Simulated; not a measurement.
# Mg2Pb2Li4, a composed functional: a self-consistent calculation at fixed positions

Program: an electronic-structure code (development build), plane waves with its own PAW datasets. The cell is a known structure type with other elements put in, at an estimated volume, with no exact symmetry. It was generated, and needn't be a real material.

## Input

Lengths are in Å, energies in eV and positions fractional. Keys for the starting density, mixing and convergence are left out.

```yaml
crystal:
  lattice:
    - [-3.44165771, 0.00606846, 3.45117543]
    - [3.43151822, -0.0067258, 3.44103593]
    - [-0.01279425, 6.88442081, -0.00065632]
  atoms:
    - { symbol: Mg, position: [0.980858, 0.9749, 0.997236] }
    - { symbol: Mg, position: [0.475231, 0.477501, 0.471657] }
    - { symbol: Pb, position: [0.964159, 0.988972, 0.479753] }
    - { symbol: Pb, position: [0.461043, 0.51772, 0.031039] }
    - { symbol: Li, position: [0.923542, 0.553841, 0.230454] }
    - { symbol: Li, position: [0.508993, 0.878847, 0.714872] }
    - { symbol: Li, position: [0.034173, 0.582395, 0.697127] }
    - { symbol: Li, position: [0.531123, 0.999205, 0.246955] }
kpoints:
  mp_grid: { grid: [4, 4, 3], shift: [0.5, 0.0, 0.0] }
magnetization:
  spin_polarized: false
scf:
  occupations: { method: fermi_dirac }
  lower_state_search: "off"
hamiltonian:
  pseudopotentials: { kind: paw }
  xc: { exchange: r2scan, correlation: pbe }
basis:
  ecutwfc: 500
```

## Result

- Free energy: -28512.5463 eV per cell, -3564.0683 eV per atom (its zero depends on the PAW datasets)
- Energy extrapolated to zero smearing: -28512.5141 eV per cell
- Valence electrons: 60
- k-points at the start of the run: 24
- Spin: not polarised

Electrons near each atom are the smooth valence density's integral over a sphere (radii in Å: Mg 1.40, Pb 1.40, Li 1.40). The spheres may overlap, only waves up to 11 Å⁻¹ are summed, and the values aren't ionic charges.

| Atom | Electrons |
|---|---|
| Mg 1 | 8.73 |
| Mg 2 | 8.81 |
| Pb 3 | 12.16 |
| Pb 4 | 12.12 |
| Li 5 | 2.83 |
| Li 6 | 2.70 |
| Li 7 | 2.76 |
| Li 8 | 2.79 |

Long-wave Fourier components of the smooth valence density, as the integral over the cell of the density times exp(-iG·r), in electrons:

| h k l | d, Å | Re | Im |
|---|---|---|---|
| 0 0 1 | 6.884 | -1.05 | -5.59 |
| 1 0 0 | 4.874 | -0.19 | 0.70 |
| 0 1 0 | 4.860 | -0.20 | 5.74 |
| 1 0 1 | 3.983 | -1.68 | 0.23 |
| 0 1 -1 | 3.975 | -1.78 | 0.39 |
| 1 0 -1 | 3.973 | -4.37 | -4.24 |
| 0 1 1 | 3.965 | -5.09 | 3.89 |
| 1 1 0 | 3.446 | 24.2 | 8.06 |
| 0 0 2 | 3.442 | 23.4 | -0.90 |
| 1 -1 0 | 3.437 | 24.9 | 3.93 |
| 1 1 -1 | 3.082 | -0.12 | 1.06 |
| 1 1 1 | 3.081 | 1.69 | -3.95 |
| 1 -1 1 | 3.079 | -0.80 | -2.56 |
| 1 -1 -1 | 3.070 | 1.39 | 4.10 |

This state isn't known to be the ground state.
